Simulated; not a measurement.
# La2Se2Si2, PBE: a self-consistent calculation at fixed positions

Program: an electronic-structure code (development build), plane waves with its own PAW datasets. The cell is a known structure type with other elements put in, then strained and with its atoms displaced. It was generated, and needn't be a real material.

## Input

Lengths are in Å, energies in eV and positions fractional. Keys for the starting density, mixing and convergence are left out.

```yaml
crystal:
  lattice:
    - [0.108973, 4.098179, 0.021254]
    - [3.927002, 0.108973, 0.005509]
    - [2.006101, 2.057718, -9.142926]
  atoms:
    - { symbol: La, position: [0.090454, 0.112693, 0.738606] }
    - { symbol: La, position: [0.865189, 0.806719, 0.267451] }
    - { symbol: Se, position: [0.295238, 0.326858, 0.422955] }
    - { symbol: Se, position: [0.670795, 0.755901, 0.600088] }
    - { symbol: Si, position: [0.484181, 0.047599, 0.021543] }
    - { symbol: Si, position: [0.986293, 0.55147, 0.012191] }
kpoints:
  mp_grid: { grid: [5, 5, 2], shift: [0.5, 0.0, 0.5] }
magnetization:
  spin_polarized: false
scf:
  occupations: { method: fermi_dirac }
  lower_state_search: "off"
hamiltonian:
  pseudopotentials: { kind: paw }
  xc: pbe
basis:
  ecutwfc: 420
```

## Result

- Free energy: -24714.9927 eV per cell, -4119.1655 eV per atom (its zero depends on the PAW datasets)
- Energy extrapolated to zero smearing: -24714.9187 eV per cell
- Valence electrons: 62
- k-points at the start of the run: 25
- Spin: not polarised

Electrons near each atom are the smooth valence density's integral over a sphere (radii in Å: La 1.40, Se 1.40, Si 1.40). The spheres may overlap, only waves up to 11 Å⁻¹ are summed, and the values aren't ionic charges.

| Atom | Electrons |
|---|---|
| La 1 | 8.24 |
| La 2 | 8.28 |
| Se 3 | 15.07 |
| Se 4 | 15.07 |
| Si 5 | 3.05 |
| Si 6 | 3.16 |

Long-wave Fourier components of the smooth valence density, as its integral over the cell times exp(-iG·r), in electrons:

| h k l | d, Å | Re | Im |
|---|---|---|---|
| 0 0 1 | 9.156 | -20.7 | 1.16 |
| 0 0 2 | 4.578 | 2.85 | -2.19 |
| 1 0 0 | 4.003 | -0.68 | 0.20 |
| 1 0 1 | 3.986 | 2.60 | 0.78 |
| 0 1 0 | 3.837 | 0.90 | 3.17 |
| 0 1 1 | 3.834 | 0.63 | 4.67 |
| 1 0 -1 | 3.416 | 12.0 | 2.24 |
| 1 0 2 | 3.384 | 7.34 | -1.29 |
| 0 1 -1 | 3.303 | 8.25 | -5.07 |
| 0 1 2 | 3.297 | 10.0 | -8.66 |
| 0 0 3 | 3.052 | 6.26 | -1.26 |
| 1 1 1 | 2.912 | 26.1 | -1.37 |
| 1 1 0 | 2.782 | -19.0 | 2.69 |
| 1 1 2 | 2.768 | -19.3 | 5.88 |

This state isn't known to be the ground state.
